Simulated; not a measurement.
# Rb2O10Am2C2, r2SCAN: a self-consistent calculation at fixed positions

Program: an electronic-structure code (development build), plane waves with its own PAW datasets. The cell matches entry 1527345 of the Crystallography Open Database, at 1.004 times its volume per atom. It carries a charge of -1 e.

## Input

Lengths are in Å, energies in eV and positions fractional. Keys for the starting density, mixing and convergence are left out.

```yaml
crystal:
  lattice:
    - [2.56368, 4.440424, 0.0]
    - [-2.56368, 4.440424, 0.0]
    - [0.0, 0.0, 10.475037]
  atoms:
    - { symbol: Rb, position: [0.0, 0.0, 0.0] }
    - { symbol: Rb, position: [0.0, 0.0, 0.5] }
    - { symbol: O, position: [0.3333, 0.3334, 0.435] }
    - { symbol: O, position: [0.6666, 0.6667, 0.935] }
    - { symbol: O, position: [0.3333, 0.3334, 0.065] }
    - { symbol: O, position: [0.6667, 0.6667, 0.565] }
    - { symbol: Am, position: [0.3333, 0.3334, 0.25] }
    - { symbol: Am, position: [0.6666, 0.6667, 0.75] }
    - { symbol: O, position: [0.811, 0.811, 0.25] }
    - { symbol: O, position: [0.189, 0.622, 0.75] }
    - { symbol: O, position: [0.378, 0.811, 0.25] }
    - { symbol: O, position: [0.189, 0.189, 0.75] }
    - { symbol: O, position: [0.811, 0.378, 0.25] }
    - { symbol: O, position: [0.622, 0.189, 0.75] }
    - { symbol: C, position: [0.6667, 0.6666, 0.25] }
    - { symbol: C, position: [0.3334, 0.3333, 0.75] }
kpoints:
  mp_grid: { grid: [4, 4, 2], shift: [0.0, 0.0, 0.5] }
magnetization:
  spin_polarized: false
scf:
  occupations: { method: fermi_dirac }
  lower_state_search: standard
hamiltonian:
  pseudopotentials: { kind: paw }
  xc: r2scan
total_charge: -1
basis:
  ecutwfc: 500
```

## Result

- Free energy: -43982.7221 eV per cell, -2748.9201 eV per atom (its zero depends on the PAW datasets)
- Energy extrapolated to zero smearing: -43982.5956 eV per cell
- Valence electrons: 121
- k-points at the start of the run: 16
- Spin: not polarised

Electrons near each atom are the smooth valence density's integral over a sphere (radii in Å: Rb 1.40, O 0.95, Am 1.40, C 1.06). The spheres may overlap, only waves up to 11 Å⁻¹ are summed, and the values aren't ionic charges.

| Atom | Electrons |
|---|---|
| Rb 1 | 7.49 |
| Rb 2 | 7.49 |
| O 3 | 5.67 |
| O 4 | 5.67 |
| O 5 | 5.67 |
| O 6 | 5.67 |
| Am 7 | 14.91 |
| Am 8 | 14.91 |
| O 9 | 6.00 |
| O 10 | 6.00 |
| O 11 | 6.00 |
| O 12 | 6.00 |
| O 13 | 6.00 |
| O 14 | 6.00 |
| C 15 | 6.06 |
| C 16 | 6.06 |

Long-wave Fourier components of the smooth valence density, as the integral over the cell of the density times exp(-iG·r), in electrons:

| h k l | d, Å | Re | Im |
|---|---|---|---|
| 0 0 2 | 5.237 | -36.5 | 0.00 |
| 0 1 0 | 4.440 | -13.0 | 0.00 |
| 1 0 0 | 4.440 | -13.0 | 0.00 |
| 1 1 0 | 4.440 | -13.0 | 0.00 |
| 0 1 1 | 4.088 | -10.3 | 0.01 |
| 0 1 -1 | 4.088 | 10.2 | -0.02 |
| 1 0 1 | 4.088 | -10.2 | -0.02 |
| 1 0 -1 | 4.088 | 10.2 | 0.00 |
| 1 1 1 | 4.088 | 10.2 | -0.01 |
| 1 1 -1 | 4.088 | -10.2 | -0.01 |
| 0 1 2 | 3.387 | 14.7 | -0.01 |
| 0 1 -2 | 3.387 | 14.6 | 0.01 |
| 1 0 2 | 3.387 | 14.6 | -0.02 |
| 1 0 -2 | 3.387 | 14.7 | 0.01 |

This state isn't known to be the ground state.
